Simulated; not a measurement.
# Se8Mo6Sr, r2SCAN: a self-consistent calculation at fixed positions

Program: an electronic-structure code (development build), plane waves with its own PAW datasets. The cell is disordered. It was generated, and needn't be a real material.

## Input

Lengths are in Å, energies in eV and positions fractional. Keys for the starting density, mixing and convergence are left out.

```yaml
crystal:
  lattice:
    - [6.666626, 1.004665, -0.258567]
    - [0.293943, 6.53911, -1.652757]
    - [0.341745, -0.31394, 7.903081]
  atoms:
    - { symbol: Se, position: [0.300667, 0.642663, 0.377851] }
    - { symbol: Se, position: [0.071113, 0.963401, 0.918234] }
    - { symbol: Mo, position: [0.051939, 0.31789, 0.791186] }
    - { symbol: Mo, position: [0.951968, 0.580055, 0.171315] }
    - { symbol: Mo, position: [0.409671, 0.439698, 0.641724] }
    - { symbol: Mo, position: [0.64494, 0.261586, 0.910039] }
    - { symbol: Mo, position: [0.922149, 0.937806, 0.546618] }
    - { symbol: Mo, position: [0.71378, 0.330937, 0.330931] }
    - { symbol: Se, position: [0.11735, 0.111351, 0.32763] }
    - { symbol: Se, position: [0.35554, 0.961859, 0.635035] }
    - { symbol: Se, position: [0.355332, 0.262331, 0.164645] }
    - { symbol: Se, position: [0.335426, 0.775426, 0.102054] }
    - { symbol: Se, position: [0.589904, 0.8377, 0.349001] }
    - { symbol: Se, position: [0.022899, 0.505134, 0.513608] }
    - { symbol: Sr, position: [0.70114, 0.751936, 0.858469] }
kpoints:
  mp_grid: { grid: [3, 3, 3], shift: [0.0, 0.5, 0.5] }
magnetization:
  spin_polarized: false
scf:
  occupations: { method: fermi_dirac }
  lower_state_search: "off"
hamiltonian:
  pseudopotentials: { kind: paw }
  xc: r2scan
basis:
  ecutwfc: 500
```

## Result

- Free energy: -77170.0063 eV per cell, -5144.6671 eV per atom (its zero depends on the PAW datasets)
- Energy extrapolated to zero smearing: -77169.7070 eV per cell
- Valence electrons: 222
- k-points at the start of the run: 14
- Spin: not polarised

Electrons near each atom are the smooth valence density's integral over a sphere (radii in Å: Se 1.40, Mo 1.40, Sr 1.40). The spheres may overlap, only waves up to 11 Å⁻¹ are summed, and the values aren't ionic charges.

| Atom | Electrons |
|---|---|
| Se 1 | 15.20 |
| Se 2 | 14.92 |
| Mo 3 | 12.26 |
| Mo 4 | 12.22 |
| Mo 5 | 12.23 |
| Mo 6 | 12.16 |
| Mo 7 | 12.24 |
| Mo 8 | 12.19 |
| Se 9 | 15.05 |
| Se 10 | 14.98 |
| Se 11 | 15.03 |
| Se 12 | 15.04 |
| Se 13 | 15.04 |
| Se 14 | 15.18 |
| Sr 15 | 8.10 |

Long-wave Fourier components of the smooth valence density, as its integral over the cell times exp(-iG·r), in electrons:

| h k l | d, Å | Re | Im |
|---|---|---|---|
| 0 0 1 | 7.585 | -19.3 | -20.6 |
| 1 0 0 | 6.604 | 7.08 | -31.4 |
| 0 1 0 | 6.342 | 2.28 | 1.76 |
| 0 1 -1 | 5.741 | -2.52 | -17.7 |
| 1 1 0 | 5.128 | 5.19 | -14.9 |
| 1 0 1 | 5.128 | -11.1 | 13.3 |
| 1 0 -1 | 4.846 | 3.89 | -4.86 |
| 1 1 -1 | 4.673 | 13.8 | -4.80 |
| 0 1 1 | 4.298 | 16.4 | 1.11 |
| 1 -1 0 | 4.169 | -4.99 | 0.12 |
| 1 -1 1 | 4.057 | 7.32 | -11.7 |
| 1 1 1 | 3.922 | 5.94 | 1.24 |
| 0 0 2 | 3.793 | -5.39 | 12.4 |
| 0 1 -2 | 3.764 | 0.29 | 10.1 |

This state isn't known to be the ground state.
